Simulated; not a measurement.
# S8Cr5K, PBEsol: a self-consistent calculation at fixed positions

Program: an electronic-structure code (development build), plane waves with its own PAW datasets. The cell is strained, with displaced atoms. It was generated, and needn't be a real material.

## Input

Lengths are in Å, energies in eV and positions fractional. Keys for the starting density, mixing and convergence are left out.

```yaml
crystal:
  lattice:
    - [0.003159, 3.492895, 0.003843]
    - [8.920142, -1.738293, -0.008699]
    - [2.237337, -0.007221, -8.412999]
  symmetry: { detect: false, time_reversal: true }
  atoms:
    - { symbol: S, position: [0.099833, 0.167911, 0.161791] }
    - { symbol: S, position: [0.883101, 0.818098, 0.823042] }
    - { symbol: S, position: [0.196859, 0.467443, 0.845367] }
    - { symbol: S, position: [0.745646, 0.526012, 0.155014] }
    - { symbol: Cr, position: [0.003995, 0.005029, 0.998601], spin: 3.0 }
    - { symbol: Cr, position: [0.352864, 0.694487, 0.966961], spin: 3.0 }
    - { symbol: Cr, position: [0.662426, 0.310429, 0.022784], spin: 3.0 }
    - { symbol: Cr, position: [0.289487, 0.58511, 0.341706], spin: 3.0 }
    - { symbol: Cr, position: [0.741773, 0.415594, 0.677689], spin: 3.0 }
    - { symbol: S, position: [0.604235, 0.14282, 0.825789] }
    - { symbol: S, position: [0.405003, 0.844102, 0.151291] }
    - { symbol: S, position: [0.145692, 0.326571, 0.512187] }
    - { symbol: S, position: [0.815501, 0.667325, 0.49303] }
    - { symbol: K, position: [0.464631, 0.007373, 0.501834] }
kpoints:
  mp_grid: { grid: [5, 2, 2], shift: [0.5, 0.5, 0.0] }
magnetization:
  spin_polarized: true
scf:
  occupations: { method: gaussian, width: 0.0204 }
  lower_state_search: standard
hamiltonian:
  pseudopotentials: { kind: paw }
  xc: pbesol
total_charge: -1
basis:
  ecutwfc: 420
```

## Result

- Free energy: -25342.5503 eV per cell, -1810.1822 eV per atom (its zero depends on the PAW datasets)
- Energy extrapolated to zero smearing: -25342.5489 eV per cell
- Valence electrons: 128
- k-points at the start of the run: 10
- Spin: collinear
- Total spin moment of the cell: about -3.2 μB

Electrons near each atom are the smooth valence density's integral over a sphere (radii in Å: S 1.32, Cr 1.40, K 1.40). The spheres may overlap, only waves up to 11 Å⁻¹ are summed, and the values aren't ionic charges. The spin moments are the program's own, from other spheres that don't overlap.

| Atom | Electrons | Spin moment, μB |
|---|---|---|
| S 1 | 5.53 | 0.02 |
| S 2 | 5.49 | -0.01 |
| S 3 | 5.53 | 0.02 |
| S 4 | 5.39 | 0.05 |
| Cr 5 | 13.52 | 2.40 |
| Cr 6 | 13.58 | -2.44 |
| Cr 7 | 13.49 | -2.53 |
| Cr 8 | 13.35 | -2.63 |
| Cr 9 | 13.49 | 2.33 |
| S 10 | 5.42 | -0.03 |
| S 11 | 5.47 | 0.02 |
| S 12 | 5.34 | -0.01 |
| S 13 | 5.38 | 0.03 |
| K 14 | 7.83 | 0.00 |

Long-wave Fourier components of the smooth valence density, as its integral over the cell times exp(-iG·r), in electrons:

| h k l | d, Å | Re | Im |
|---|---|---|---|
| 0 1 0 | 8.620 | -15.3 | -0.46 |
| 0 0 1 | 8.411 | 24.1 | 2.67 |
| 0 1 1 | 6.987 | 19.9 | -0.88 |
| 0 1 -1 | 5.368 | 3.36 | 0.04 |
| 0 2 1 | 4.314 | -28.4 | 1.41 |
| 0 2 0 | 4.310 | 7.57 | -1.30 |
| 0 1 2 | 4.234 | -1.82 | -1.67 |
| 0 0 2 | 4.206 | 24.2 | 1.61 |
| 0 2 2 | 3.494 | 12.8 | -1.95 |
| 0 2 -1 | 3.488 | 3.48 | 1.89 |
| 0 1 -2 | 3.446 | 28.9 | 1.94 |
| 1 0 0 | 3.425 | -5.64 | 0.39 |
| 1 -1 0 | 3.422 | -11.0 | 0.52 |
| 1 -1 -1 | 3.230 | -7.12 | 3.59 |

This state isn't known to be the ground state.
